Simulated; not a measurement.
# Pr2Fe2Si4, a composed functional: a self-consistent calculation at fixed positions

Program: an electronic-structure code (development build), plane waves with its own PAW datasets. The cell is a slab in vacuum. It was generated, and needn't be a real material.

## Input

Lengths are in Å, energies in eV and positions fractional. Keys for the starting density, mixing and convergence are left out.

```yaml
crystal:
  lattice:
    - [3.910415, 0.0, 0.0]
    - [0.176851, -8.757463, 0.0]
    - [0.0, 0.0, 20.32493927]
  atoms:
    - { symbol: Pr, position: [0.782608, 0.880723, 0.58179457] }
    - { symbol: Pr, position: [0.295289, 0.286982, 0.54182593] }
    - { symbol: Fe, position: [0.799298, 0.557545, 0.51377154] }
    - { symbol: Fe, position: [0.261239, 0.508367, 0.41820543] }
    - { symbol: Si, position: [0.767536, 0.101672, 0.45799075] }
    - { symbol: Si, position: [0.282665, 0.962667, 0.46934069] }
    - { symbol: Si, position: [0.776321, 0.369896, 0.42954105] }
    - { symbol: Si, position: [0.283658, 0.686532, 0.50003115] }
kpoints:
  mp_grid: { grid: [5, 2, 1], shift: [0.5, 0.0, 0.0] }
magnetization:
  spin_polarized: false
scf:
  occupations: { method: fermi_dirac, width: 0.1075 }
  lower_state_search: "off"
hamiltonian:
  pseudopotentials: { kind: paw }
  xc:
    exchange: { pbe: { weight: 1.0, kappa: 1.25, mu: 0.1765 } }
    correlation: lyp
efield:
  axis: 3
  dipole_correction: true
basis:
  ecutwfc: 420
```

## Result

- Free energy: -25229.6553 eV per cell, -3153.7069 eV per atom (its zero depends on the PAW datasets)
- Energy extrapolated to zero smearing: -25228.9770 eV per cell
- Valence electrons: 74
- k-points at the start of the run: 6
- Spin: not polarised

Electrons near each atom are the smooth valence density's integral over a sphere (radii in Å: Pr 1.40, Fe 1.40, Si 1.40). The spheres may overlap, only waves up to 11 Å⁻¹ are summed, and the values aren't ionic charges.

| Atom | Electrons |
|---|---|
| Pr 1 | 10.44 |
| Pr 2 | 10.44 |
| Fe 3 | 15.83 |
| Fe 4 | 15.68 |
| Si 5 | 3.51 |
| Si 6 | 3.46 |
| Si 7 | 3.54 |
| Si 8 | 3.65 |

Long-wave Fourier components of the smooth valence density, as the integral over the cell of the density times exp(-iG·r), in electrons:

| h k l | d, Å | Re | Im |
|---|---|---|---|
| 0 0 1 | 20.325 | -68.0 | -0.39 |
| 0 0 2 | 10.162 | 52.1 | 0.46 |
| 0 1 0 | 8.758 | -21.4 | 2.22 |
| 0 1 1 | 8.043 | 17.9 | 7.31 |
| 0 1 -1 | 8.043 | 22.7 | -11.1 |
| 0 0 3 | 6.775 | -31.7 | 0.31 |
| 0 1 2 | 6.634 | -13.3 | -13.9 |
| 0 1 -2 | 6.634 | -20.8 | 15.8 |
| 0 1 3 | 5.359 | 9.18 | 15.1 |
| 0 1 -3 | 5.359 | 15.8 | -15.1 |
| 0 0 4 | 5.081 | 12.6 | -2.30 |
| 0 1 4 | 4.395 | -6.17 | -10.6 |
| 0 1 -4 | 4.395 | -9.15 | 9.57 |
| 0 2 0 | 4.379 | 17.7 | 1.14 |

This state isn't known to be the ground state. Spin polarisation was switched off, and a magnetic state may lie much lower.
